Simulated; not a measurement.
# Ti2Ag2, PBE: a self-consistent calculation at fixed positions

Program: an electronic-structure code (development build), plane waves with its own PAW datasets. The cell is a known structure type with other elements put in, at an estimated volume. It was generated, and needn't be a real material.

## Input

Lengths are in Å, energies in eV and positions fractional. Keys for the starting density, mixing and convergence are left out.

```yaml
crystal:
  lattice:
    - [2.794506, 0.0, 0.0]
    - [0.0, 2.794506, 0.0]
    - [0.0, 0.0, 8.616393]
  atoms:
    - { symbol: Ti, position: [0.0, 0.5, 0.608] }
    - { symbol: Ti, position: [0.5, 0.0, 0.392] }
    - { symbol: Ag, position: [0.0, 0.5, 0.13] }
    - { symbol: Ag, position: [0.5, 0.0, 0.87] }
kpoints:
  mp_grid: { grid: [6, 6, 2], shift: [0.5, 0.5, 0.0] }
magnetization:
  spin_polarized: false
scf:
  occupations: { method: fermi_dirac, width: 0.1313 }
  lower_state_search: "off"
hamiltonian:
  pseudopotentials: { kind: paw }
  xc: pbe
basis:
  ecutwfc: 420
```

## Result

- Free energy: -20180.6601 eV per cell, -5045.1650 eV per atom (its zero depends on the PAW datasets)
- Energy extrapolated to zero smearing: -20180.5786 eV per cell
- Valence electrons: 62
- k-points at the start of the run: 12
- Spin: not polarised

Electrons near each atom are the smooth valence density's integral over a sphere (radii in Å: Ti 1.40, Ag 1.40). The spheres may overlap, only waves up to 11 Å⁻¹ are summed, and the values aren't ionic charges.

| Atom | Electrons |
|---|---|
| Ti 1 | 11.05 |
| Ti 2 | 11.05 |
| Ag 3 | 18.15 |
| Ag 4 | 18.15 |

Long-wave Fourier components of the smooth valence density, as its integral over the cell times exp(-iG·r), in electrons:

| h k l | d, Å | Re | Im |
|---|---|---|---|
| 0 0 1 | 8.616 | 7.19 | 0.00 |
| 0 0 2 | 4.308 | 2.11 | 0.00 |
| 0 0 3 | 2.872 | -12.8 | 0.00 |
| 0 1 1 | 2.658 | 0.00 | 8.52 |
| 0 1 -1 | 2.658 | 0.00 | -8.52 |
| 1 0 1 | 2.658 | 0.00 | -8.52 |
| 1 0 -1 | 2.658 | 0.00 | 8.52 |
| 0 1 2 | 2.345 | 0.00 | 31.4 |
| 0 1 -2 | 2.345 | 0.00 | -31.4 |
| 1 0 2 | 2.345 | 0.00 | -31.4 |
| 1 0 -2 | 2.345 | 0.00 | 31.4 |
| 0 0 4 | 2.154 | -27.8 | 0.00 |
| 0 1 3 | 2.003 | 0.00 | 2.00 |
| 0 1 -3 | 2.003 | 0.00 | -2.00 |

This state isn't known to be the ground state.
